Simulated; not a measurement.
# F2, a composed functional: a self-consistent calculation at fixed positions

Program: an electronic-structure code (development build), plane waves with its own PAW datasets. The system is an isolated atom, molecule or cluster in a periodic box.

## Input

Lengths are in Å, energies in eV and positions fractional. Keys for the starting density, mixing and convergence are left out.

```yaml
crystal:
  lattice:
    - [10.169912, 0.0, 0.0]
    - [0.0, 10.946031, 0.0]
    - [0.0, 0.0, 11.806048]
  atoms:
    - { symbol: F, position: [0.209598, 0.29115, 0.303018] }
    - { symbol: F, position: [0.124722, 0.255417, 0.229564] }
kpoints:
  mp_grid: { grid: [1, 1, 1], shift: [0.0, 0.0, 0.0] }
magnetization:
  spin_polarized: false
scf:
  occupations: { method: fermi_dirac }
  lower_state_search: "off"
hamiltonian:
  pseudopotentials: { kind: paw }
  xc:
    exchange: { pbe: { weight: 1.0, kappa: 1.009, mu: 0.2214 } }
    correlation: { pbe: { weight: 1.0, beta: 0.0513 } }
basis:
  ecutwfc: 420
```

## Result

- Free energy: -1615.0225 eV per cell, -807.5112 eV per atom (its zero depends on the PAW datasets)
- Energy extrapolated to zero smearing: -1615.0225 eV per cell
- Valence electrons: 14
- k-points at the start of the run: 1
- Spin: not polarised

Electrons near each atom are the smooth valence density's integral over a sphere (radii in Å: F 0.96). The spheres may overlap, only waves up to 11 Å⁻¹ are summed, and the values aren't ionic charges.

| Atom | Electrons |
|---|---|
| F 1 | 6.88 |
| F 2 | 6.88 |

Long-wave Fourier components of the smooth valence density, as its integral over the cell times exp(-iG·r), in electrons:

| h k l | d, Å | Re | Im |
|---|---|---|---|
| 0 0 1 | 11.806 | -1.37 | -13.3 |
| 0 1 0 | 10.946 | -1.98 | -13.5 |
| 1 0 0 | 10.170 | 6.54 | -11.4 |
| 0 1 1 | 8.027 | -12.2 | 3.11 |
| 0 1 -1 | 8.027 | 13.3 | -0.58 |
| 1 0 1 | 7.705 | -10.7 | -4.77 |
| 1 0 -1 | 7.705 | 10.8 | 7.78 |
| 1 1 0 | 7.450 | -11.5 | -4.53 |
| 1 -1 0 | 7.450 | 10.3 | 8.14 |
| 1 1 1 | 6.301 | -2.88 | 10.3 |
| 1 1 -1 | 6.301 | 5.92 | -11.5 |
| 1 -1 1 | 6.301 | 6.48 | -10.2 |
| 1 -1 -1 | 6.301 | -9.05 | 9.35 |
| 0 0 2 | 5.903 | -11.4 | 2.36 |

This state isn't known to be the ground state.
